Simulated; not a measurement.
# Mn2Si2Gd2, r2SCAN: a self-consistent calculation at fixed positions

Program: an electronic-structure code (development build), plane waves with its own PAW datasets. The cell is a known structure type with other elements put in, at an estimated volume. It was generated, and needn't be a real material.

## Input

Lengths are in Å, energies in eV and positions fractional. Keys for the starting density, mixing and convergence are left out.

```yaml
crystal:
  lattice:
    - [2.08766897, 3.61594747, 0.0]
    - [-2.08766897, 3.61594747, 0.0]
    - [0.0, 0.0, 7.4684763]
  atoms:
    - { symbol: Mn, position: [0.3333, 0.3334, 0.25] }
    - { symbol: Mn, position: [0.6666, 0.6667, 0.75] }
    - { symbol: Si, position: [0.3333, 0.3334, 0.75] }
    - { symbol: Si, position: [0.6666, 0.6667, 0.25] }
    - { symbol: Gd, position: [0.0, 0.0, 0.0] }
    - { symbol: Gd, position: [0.0, 0.0, 0.5] }
kpoints:
  mp_grid: { grid: [5, 5, 3], shift: [0.0, 0.0, 0.5] }
magnetization:
  spin_polarized: false
scf:
  occupations: { method: fermi_dirac }
hamiltonian:
  pseudopotentials: { kind: paw }
  xc: r2scan
basis:
  ecutwfc: 500
```

## Result

- Free energy: -27762.7037 eV per cell, -4627.1173 eV per atom (its zero depends on the PAW datasets)
- Energy extrapolated to zero smearing: -27762.4918 eV per cell
- Valence electrons: 74
- k-points at the start of the run: 38 (the crystal's symmetry wasn't imposed)
- Spin: not polarised

Electrons near each atom are the smooth valence density's integral over a sphere (radii in Å: Mn 1.40, Si 1.40, Gd 1.40). The spheres may overlap, only waves up to 11 Å⁻¹ are summed, and the values aren't ionic charges.

| Atom | Electrons |
|---|---|
| Mn 1 | 14.65 |
| Mn 2 | 14.65 |
| Si 3 | 3.55 |
| Si 4 | 3.55 |
| Gd 5 | 15.90 |
| Gd 6 | 15.90 |

Long-wave Fourier components of the smooth valence density, as the integral over the cell of the density times exp(-iG·r), in electrons:

| h k l | d, Å | Re | Im |
|---|---|---|---|
| 0 0 2 | 3.734 | -2.42 | 0.00 |
| 0 1 0 | 3.616 | 11.0 | 0.00 |
| 1 0 0 | 3.616 | 11.0 | 0.00 |
| 1 1 0 | 3.616 | 11.0 | 0.00 |
| 0 1 1 | 3.255 | -16.6 | 0.01 |
| 0 1 -1 | 3.255 | 16.6 | -0.01 |
| 1 0 1 | 3.255 | -16.6 | -0.01 |
| 1 0 -1 | 3.255 | 16.6 | 0.01 |
| 1 1 1 | 3.255 | 16.6 | 0.00 |
| 1 1 -1 | 3.255 | -16.6 | 0.00 |
| 0 1 2 | 2.598 | 28.4 | 0.00 |
| 0 1 -2 | 2.598 | 28.4 | 0.00 |
| 1 0 2 | 2.598 | 28.4 | 0.00 |
| 1 0 -2 | 2.598 | 28.4 | 0.00 |

This state isn't known to be the ground state. Spin polarisation was switched off, and a magnetic state may lie much lower.
